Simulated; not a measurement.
# Cs4Ag2Cl12Au2, PBE: a self-consistent calculation at fixed positions

Program: an electronic-structure code (development build), plane waves with its own PAW datasets. The cell is a crystal's, with a point defect. It was generated, and needn't be a real material.

## Input

Lengths are in Å, energies in eV and positions fractional. Keys for the starting density, mixing and convergence are left out.

```yaml
crystal:
  lattice:
    - [-5.174006, 0.009503, 5.298085]
    - [5.179973, 0.072527, 5.304051]
    - [0.063024, 10.364728, 0.08203]
  atoms:
    - { symbol: Cs, position: [0.000194, 0.495638, 0.251987] }
    - { symbol: Cs, position: [0.497706, 0.001013, 0.751831] }
    - { symbol: Cs, position: [0.993774, 0.498803, 0.745278] }
    - { symbol: Cs, position: [0.504737, 0.998442, 0.246247] }
    - { symbol: Ag, position: [0.993468, 0.001884, 0.499611] }
    - { symbol: Cl, position: [0.490955, 0.502109, 0.001066] }
    - { symbol: Au, position: [0.006714, 0.007394, 0.997166] }
    - { symbol: Au, position: [0.497041, 0.494375, 0.500372] }
    - { symbol: Ag, position: [0.254348, 0.736858, 0.505542] }
    - { symbol: Cl, position: [0.767815, 0.243596, 0.996455] }
    - { symbol: Cl, position: [0.997648, 0.00161, 0.241071] }
    - { symbol: Cl, position: [0.49745, 0.501408, 0.736453] }
    - { symbol: Cl, position: [0.234295, 0.7609, 0.99873] }
    - { symbol: Cl, position: [0.740881, 0.260852, 0.502947] }
    - { symbol: Cl, position: [0.99908, 0.998009, 0.760924] }
    - { symbol: Cl, position: [0.490682, 0.504594, 0.264631] }
    - { symbol: Cl, position: [0.237721, 0.24421, 0.001651] }
    - { symbol: Cl, position: [0.735621, 0.739337, 0.505552] }
    - { symbol: Cl, position: [0.265823, 0.257953, 0.507712] }
    - { symbol: Cl, position: [0.769643, 0.760002, 0.000964] }
kpoints:
  mp_grid: { grid: [3, 3, 2], shift: [0.5, 0.5, 0.5] }
magnetization:
  spin_polarized: false
scf:
  occupations: { method: fermi_dirac, width: 0.0552 }
  lower_state_search: "off"
hamiltonian:
  pseudopotentials: { kind: paw }
  xc: pbe
basis:
  ecutwfc: 420
```

## Result

- Free energy: -77134.2735 eV per cell, -3856.7137 eV per atom (its zero depends on the PAW datasets)
- Energy extrapolated to zero smearing: -77134.2613 eV per cell
- Valence electrons: 196
- k-points at the start of the run: 9
- Spin: not polarised

Electrons near each atom are the smooth valence density's integral over a sphere (radii in Å: Cs 1.40, Ag 1.40, Cl 1.28, Au 1.40). The spheres may overlap, only waves up to 11 Å⁻¹ are summed, and the values aren't ionic charges.

| Atom | Electrons |
|---|---|
| Cs 1 | 6.68 |
| Cs 2 | 6.68 |
| Cs 3 | 6.69 |
| Cs 4 | 6.68 |
| Ag 5 | 17.87 |
| Cl 6 | 6.04 |
| Au 7 | 17.77 |
| Au 8 | 17.88 |
| Ag 9 | 17.99 |
| Cl 10 | 6.17 |
| Cl 11 | 6.18 |
| Cl 12 | 6.16 |
| Cl 13 | 6.16 |
| Cl 14 | 6.26 |
| Cl 15 | 6.20 |
| Cl 16 | 6.17 |
| Cl 17 | 6.15 |
| Cl 18 | 6.16 |
| Cl 19 | 6.18 |
| Cl 20 | 6.14 |

Long-wave Fourier components of the smooth valence density, as the integral over the cell of the density times exp(-iG·r), in electrons:

| h k l | d, Å | Re | Im |
|---|---|---|---|
| 0 0 1 | 10.363 | -23.6 | 1.68 |
| 0 1 0 | 7.411 | 9.94 | 9.67 |
| 1 0 0 | 7.403 | 11.8 | -11.9 |
| 0 1 1 | 6.085 | 16.0 | -10.7 |
| 1 0 1 | 6.030 | 16.3 | 9.70 |
| 1 0 -1 | 6.018 | 15.7 | 9.39 |
| 0 1 -1 | 5.973 | 16.6 | -10.9 |
| 1 1 0 | 5.301 | 63.1 | 1.11 |
| 0 0 2 | 5.182 | 62.8 | -1.76 |
| 1 -1 0 | 5.177 | 41.4 | 2.65 |
| 1 1 1 | 4.749 | -21.2 | -2.35 |
| 1 1 -1 | 4.689 | -21.8 | -3.69 |
| 1 -1 -1 | 4.654 | -1.42 | -1.13 |
| 1 -1 1 | 4.609 | 0.79 | -1.55 |

This state isn't known to be the ground state.
